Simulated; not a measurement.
# V2B2F8, RPBE: a self-consistent calculation at fixed positions

Program: an electronic-structure code (development build), plane waves with its own PAW datasets. The cell is a known structure type with other elements put in, at an estimated volume. It was generated, and needn't be a real material.

## Input

Lengths are in Å, energies in eV and positions fractional. Keys for the starting density, mixing and convergence are left out.

```yaml
crystal:
  lattice:
    - [-3.23361145, 3.23361145, 2.84952847]
    - [3.23361145, -3.23361145, 2.84952847]
    - [3.23361145, 3.23361145, -2.84952847]
  atoms:
    - { symbol: V, position: [0.875, 0.125, 0.75] }
    - { symbol: V, position: [0.125, 0.875, 0.25] }
    - { symbol: B, position: [0.625, 0.375, 0.25] }
    - { symbol: B, position: [0.375, 0.625, 0.75] }
    - { symbol: F, position: [0.2706, 0.1994, 0.0712] }
    - { symbol: F, position: [0.1994, 0.6282, 0.9288] }
    - { symbol: F, position: [0.6282, 0.1994, 0.4288] }
    - { symbol: F, position: [0.1994, 0.2706, 0.5712] }
    - { symbol: F, position: [0.7294, 0.8006, 0.9288] }
    - { symbol: F, position: [0.8006, 0.7294, 0.4288] }
    - { symbol: F, position: [0.3718, 0.8006, 0.5712] }
    - { symbol: F, position: [0.8006, 0.3718, 0.0712] }
kpoints:
  mp_grid: { grid: [4, 4, 4], shift: [0.0, 0.0, 0.0] }
magnetization:
  spin_polarized: false
scf:
  occupations: { method: fermi_dirac, width: 0.068 }
  lower_state_search: "off"
hamiltonian:
  pseudopotentials: { kind: paw }
  xc: rpbe
basis:
  ecutwfc: 420
```

## Result

- Free energy: -12623.7961 eV per cell, -1051.9830 eV per atom (its zero depends on the PAW datasets)
- Energy extrapolated to zero smearing: -12623.6371 eV per cell
- Valence electrons: 88
- k-points at the start of the run: 13
- Spin: not polarised

Electrons near each atom are the smooth valence density's integral over a sphere (radii in Å: V 1.40, B 1.15, F 0.96). The spheres may overlap, only waves up to 11 Å⁻¹ are summed, and the values aren't ionic charges.

| Atom | Electrons |
|---|---|
| V 1 | 12.40 |
| V 2 | 12.40 |
| B 3 | 4.14 |
| B 4 | 4.14 |
| F 5 | 6.80 |
| F 6 | 6.80 |
| F 7 | 6.80 |
| F 8 | 6.80 |
| F 9 | 6.80 |
| F 10 | 6.80 |
| F 11 | 6.80 |
| F 12 | 6.80 |

Long-wave Fourier components of the smooth valence density, as its integral over the cell times exp(-iG·r), in electrons:

| h k l | d, Å | Re | Im |
|---|---|---|---|
| 0 1 0 | 4.276 | 9.65 | 0.00 |
| 0 1 -1 | 4.276 | -9.65 | 0.00 |
| 1 0 0 | 4.276 | 9.65 | 0.00 |
| 1 0 -1 | 4.276 | 9.65 | 0.00 |
| 1 -1 1 | 3.234 | -28.5 | 0.00 |
| 1 -1 -1 | 3.234 | 28.5 | 0.00 |
| 0 1 1 | 2.579 | -2.41 | 0.00 |
| 0 1 -2 | 2.579 | 2.41 | 0.00 |
| 1 0 1 | 2.579 | 2.41 | 0.00 |
| 1 0 -2 | 2.579 | 2.41 | 0.00 |
| 1 -2 0 | 2.579 | 2.41 | 0.00 |
| 1 -2 1 | 2.579 | 2.41 | 0.00 |
| 2 -1 -1 | 2.579 | -2.41 | 0.00 |
| 2 -1 0 | 2.579 | 2.41 | 0.00 |

This state isn't known to be the ground state.
